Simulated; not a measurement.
# C2NH7, HSE06: a self-consistent calculation at fixed positions

Program: an electronic-structure code (development build), plane waves with its own PAW datasets. The system is an isolated atom, molecule or cluster in a periodic box.

## Input

Lengths are in Å, energies in eV and positions fractional. Keys for the starting density, mixing and convergence are left out.

```yaml
crystal:
  lattice:
    - [10.786504, 0.0, 0.0]
    - [0.0, 10.693799, 0.0]
    - [0.0, 0.0, 10.031946]
  atoms:
    - { symbol: C, position: [0.439313719, 0.416730748, 0.469558344] }
    - { symbol: "N", position: [0.45921891, 0.512348235, 0.585721778] }
    - { symbol: C, position: [0.582734468, 0.574887378, 0.571800078] }
    - { symbol: H, position: [0.512653792, 0.352957971, 0.487431777] }
    - { symbol: H, position: [0.34992445, 0.377294765, 0.481648848] }
    - { symbol: H, position: [0.451709062, 0.46086544, 0.3762442] }
    - { symbol: H, position: [0.403827662, 0.591189247, 0.557114541] }
    - { symbol: H, position: [0.583948242, 0.607763141, 0.460426616] }
    - { symbol: H, position: [0.65007555, 0.493303116, 0.572156407] }
    - { symbol: H, position: [0.598091648, 0.647042029, 0.6237558] }
kpoints:
  mp_grid: { grid: [1, 1, 1], shift: [0, 0, 0] }
magnetization:
  spin_polarized: true
scf:
  occupations: { method: fermi_dirac }
hamiltonian:
  pseudopotentials: { kind: paw }
  xc: hse06
total_charge: 1
basis:
  ecutwfc: 420
```

## Result

- Free energy: -990.5359 eV per cell, -99.0536 eV per atom (its zero depends on the PAW datasets)
- Valence electrons: 19
- k-points at the start of the run: 1
- Spin: collinear
- Total spin moment of the cell: about 1.0 μB

Electrons near each atom are the smooth valence density's integral over a sphere (radii in Å: C 1.06, N 1.02, H 0.66). The spheres may overlap, only waves up to 11 Å⁻¹ are summed, and the values aren't ionic charges. The spin moments are the program's own, from other spheres that don't overlap.

| Atom | Electrons | Spin moment, μB |
|---|---|---|
| C 1 | 4.62 | 0.00 |
| N 2 | 5.07 | 0.25 |
| C 3 | 4.66 | 0.01 |
| H 4 | 0.91 | 0.00 |
| H 5 | 0.90 | 0.00 |
| H 6 | 0.90 | 0.02 |
| H 7 | 0.85 | 0.01 |
| H 8 | 0.75 | 0.06 |
| H 9 | 0.81 | 0.01 |
| H 10 | 1.07 | 0.00 |

Long-wave Fourier components of the smooth valence density, as its integral over the cell times exp(-iG·r), in electrons:

| h k l | d, Å | Re | Im |
|---|---|---|---|
| 1 0 0 | 10.787 | -16.3 | -0.41 |
| 0 1 0 | 10.694 | -16.2 | 0.26 |
| 0 0 1 | 10.032 | -16.5 | 3.62 |
| 1 1 0 | 7.594 | 11.6 | 0.30 |
| 1 -1 0 | 7.594 | 16.2 | 0.60 |
| 1 0 1 | 7.346 | 13.0 | -2.55 |
| 1 0 -1 | 7.346 | 15.2 | 3.56 |
| 0 1 1 | 7.316 | 12.0 | -3.17 |
| 0 1 -1 | 7.316 | 16.0 | 3.35 |
| 1 1 1 | 6.055 | -7.45 | 1.94 |
| 1 1 -1 | 6.055 | -12.5 | -3.17 |
| 1 -1 1 | 6.055 | -14.8 | 2.61 |
| 1 -1 -1 | 6.055 | -13.2 | -3.32 |
| 2 0 0 | 5.393 | 9.80 | 1.08 |

This state isn't known to be the ground state.
